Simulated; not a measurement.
# PRh2, r2SCAN: a self-consistent calculation at fixed positions

Program: an electronic-structure code (development build), plane waves with its own PAW datasets. The cell matches entry 1539071 of the Crystallography Open Database, at 0.970 times its volume per atom.

## Input

Lengths are in Å, energies in eV and positions fractional. Keys for the starting density, mixing and convergence are left out.

```yaml
crystal:
  lattice:
    - [0.0, 2.72158127, 2.72158127]
    - [2.72158127, 0.0, 2.72158127]
    - [2.72158127, 2.72158127, 0.0]
  atoms:
    - { symbol: P, position: [0.0, 0.0, 0.0] }
    - { symbol: Rh, position: [0.25, 0.25, 0.25] }
    - { symbol: Rh, position: [0.75, 0.75, 0.75] }
kpoints:
  mp_grid: { grid: [6, 6, 6], shift: [0.0, 0.0, 0.0] }
magnetization:
  spin_polarized: false
scf:
  occupations: { method: tetrahedron }
  lower_state_search: "off"
hamiltonian:
  pseudopotentials: { kind: paw }
  xc: r2scan
basis:
  ecutwfc: 500
```

## Result

- Free energy: -13592.1996 eV per cell, -4530.7332 eV per atom (its zero depends on the PAW datasets)
- Valence electrons: 39
- k-points at the start of the run: 16
- Spin: not polarised

Electrons near each atom are the smooth valence density's integral over a sphere (radii in Å: P 1.39, Rh 1.40). The spheres may overlap, only waves up to 11 Å⁻¹ are summed, and the values aren't ionic charges.

| Atom | Electrons |
|---|---|
| P 1 | 5.66 |
| Rh 2 | 16.76 |
| Rh 3 | 16.76 |

Long-wave Fourier components of the smooth valence density, as its integral over the cell times exp(-iG·r), in electrons:

| h k l | d, Å | Re | Im |
|---|---|---|---|
| 0 0 1 | 3.143 | 1.91 | 0.00 |
| 0 1 0 | 3.143 | 1.91 | 0.00 |
| 1 0 0 | 3.143 | 1.91 | 0.00 |
| 1 1 1 | 3.143 | 1.91 | 0.00 |
| 0 1 1 | 2.722 | -18.3 | 0.00 |
| 1 0 1 | 2.722 | -18.3 | 0.00 |
| 1 1 0 | 2.722 | -18.3 | 0.00 |
| 0 1 -1 | 1.924 | 12.7 | 0.00 |
| 1 0 -1 | 1.924 | 12.7 | 0.00 |
| 1 1 2 | 1.924 | 12.7 | 0.00 |
| 1 -1 0 | 1.924 | 12.7 | 0.00 |
| 1 2 1 | 1.924 | 12.7 | 0.00 |
| 2 1 1 | 1.924 | 12.7 | 0.00 |
| 0 1 2 | 1.641 | -0.21 | 0.00 |

This state isn't known to be the ground state.
